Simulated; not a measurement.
# RbO2Yb, PBE: a self-consistent calculation at fixed positions

Program: an electronic-structure code (development build), plane waves with its own PAW datasets. The cell is strained, with displaced atoms. It was generated, and needn't be a real material.

## Input

Lengths are in Å, energies in eV and positions fractional. Keys for the starting density, mixing and convergence are left out.

```yaml
crystal:
  lattice:
    - [1.715479, 2.987152, 0.048746]
    - [-1.739583, 3.001068, 0.035905]
    - [0.032186, -1.904155, 6.015406]
  atoms:
    - { symbol: Rb, position: [0.014462, 0.010257, 0.01951] }
    - { symbol: O, position: [0.164807, 0.252282, 0.668827] }
    - { symbol: O, position: [0.702175, 0.82174, 0.374066] }
    - { symbol: Yb, position: [0.50892, 0.56187, 0.541806] }
kpoints:
  mp_grid: { grid: [6, 6, 3], shift: [0.5, 0.0, 0.5] }
magnetization:
  spin_polarized: false
scf:
  occupations: { method: fermi_dirac }
  lower_state_search: "off"
hamiltonian:
  pseudopotentials: { kind: paw }
  xc: pbe
basis:
  ecutwfc: 420
```

## Result

- Free energy: -18200.0946 eV per cell, -4550.0236 eV per atom (its zero depends on the PAW datasets)
- Energy extrapolated to zero smearing: -18199.9782 eV per cell
- Valence electrons: 45
- k-points at the start of the run: 54
- Spin: not polarised

Electrons near each atom are the smooth valence density's integral over a sphere (radii in Å: Rb 1.40, O 0.95, Yb 1.40). The spheres may overlap, only waves up to 11 Å⁻¹ are summed, and the values aren't ionic charges.

| Atom | Electrons |
|---|---|
| Rb 1 | 7.55 |
| O 2 | 5.78 |
| O 3 | 5.73 |
| Yb 4 | 22.69 |

Long-wave Fourier components of the smooth valence density, as its integral over the cell times exp(-iG·r), in electrons:

| h k l | d, Å | Re | Im |
|---|---|---|---|
| 0 0 1 | 6.042 | -20.4 | 5.58 |
| 0 0 2 | 3.021 | 15.7 | -8.59 |
| 0 1 0 | 2.966 | -9.02 | 5.43 |
| 1 0 0 | 2.952 | -11.1 | 0.95 |
| 1 1 -1 | 2.939 | -9.21 | 3.65 |
| 1 1 0 | 2.867 | 10.0 | -9.00 |
| 0 1 -1 | 2.844 | 11.6 | -0.97 |
| 1 0 -1 | 2.814 | 12.8 | -0.62 |
| 1 0 1 | 2.516 | 22.6 | -3.59 |
| 0 1 1 | 2.512 | 19.6 | -11.3 |
| 1 1 -2 | 2.464 | 21.5 | 3.49 |
| 1 1 1 | 2.342 | -1.72 | 8.50 |
| 0 1 -2 | 2.304 | -4.46 | -1.14 |
| 1 0 -2 | 2.279 | -4.33 | -1.52 |

This state isn't known to be the ground state.
